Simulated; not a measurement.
# Si2Ir2Lu, a composed functional: a self-consistent calculation at fixed positions

Program: an electronic-structure code (development build), plane waves with its own PAW datasets. The cell is a known structure type with other elements put in, then strained and with its atoms displaced. It was generated, and needn't be a real material.

## Input

Lengths are in Å, energies in eV and positions fractional. Keys for the starting density, mixing and convergence are left out.

```yaml
crystal:
  lattice:
    - [0.002777, 4.017082, 0.011856]
    - [4.204958, 0.002777, 0.102003]
    - [1.979858, 1.995516, -4.687131]
  atoms:
    - { symbol: Si, position: [0.398726, 0.390137, 0.218667] }
    - { symbol: Si, position: [0.67414, 0.66626, 0.745876] }
    - { symbol: Ir, position: [0.79389, 0.218702, 0.529408] }
    - { symbol: Ir, position: [0.189265, 0.77466, 0.530827] }
    - { symbol: Lu, position: [0.976114, 0.944777, 0.021767] }
kpoints:
  mp_grid: { grid: [5, 5, 4], shift: [0.5, 0.0, 0.5] }
magnetization:
  spin_polarized: false
scf:
  occupations: { method: fermi_dirac }
  lower_state_search: "off"
hamiltonian:
  pseudopotentials: { kind: paw }
  xc: { exchange: { pbe: 0.51, b88: 0.49 }, correlation: pbe }
basis:
  ecutwfc: 420
```

## Result

- Free energy: -39934.3497 eV per cell, -7986.8699 eV per atom (its zero depends on the PAW datasets)
- Energy extrapolated to zero smearing: -39934.3106 eV per cell
- Valence electrons: 67
- k-points at the start of the run: 50
- Spin: not polarised

Electrons near each atom are the smooth valence density's integral over a sphere (radii in Å: Si 1.40, Ir 1.40, Lu 1.40). The spheres may overlap, only waves up to 11 Å⁻¹ are summed, and the values aren't ionic charges.

| Atom | Electrons |
|---|---|
| Si 1 | 3.88 |
| Si 2 | 5.37 |
| Ir 3 | 16.47 |
| Ir 4 | 16.64 |
| Lu 5 | 22.95 |

Long-wave Fourier components of the smooth valence density, as its integral over the cell times exp(-iG·r), in electrons:

| h k l | d, Å | Re | Im |
|---|---|---|---|
| 0 0 1 | 4.740 | -5.46 | 2.36 |
| 0 1 0 | 3.914 | 20.3 | 7.26 |
| 0 1 1 | 3.771 | 11.6 | 4.97 |
| 1 0 0 | 3.707 | 24.5 | 3.84 |
| 1 0 1 | 3.691 | 8.70 | 1.65 |
| 1 1 1 | 2.905 | -1.45 | 7.50 |
| 1 -1 0 | 2.902 | 1.63 | -3.98 |
| 0 1 -1 | 2.589 | 11.9 | 6.37 |
| 1 1 0 | 2.521 | 29.3 | 8.68 |
| 1 -1 1 | 2.509 | 28.6 | -7.17 |
| 1 0 -1 | 2.491 | 10.1 | 2.73 |
| 1 0 2 | 2.476 | 20.2 | -3.51 |
| 0 1 2 | 2.466 | 18.3 | 0.09 |
| 1 -1 -1 | 2.442 | 28.2 | 2.09 |

This state isn't known to be the ground state.
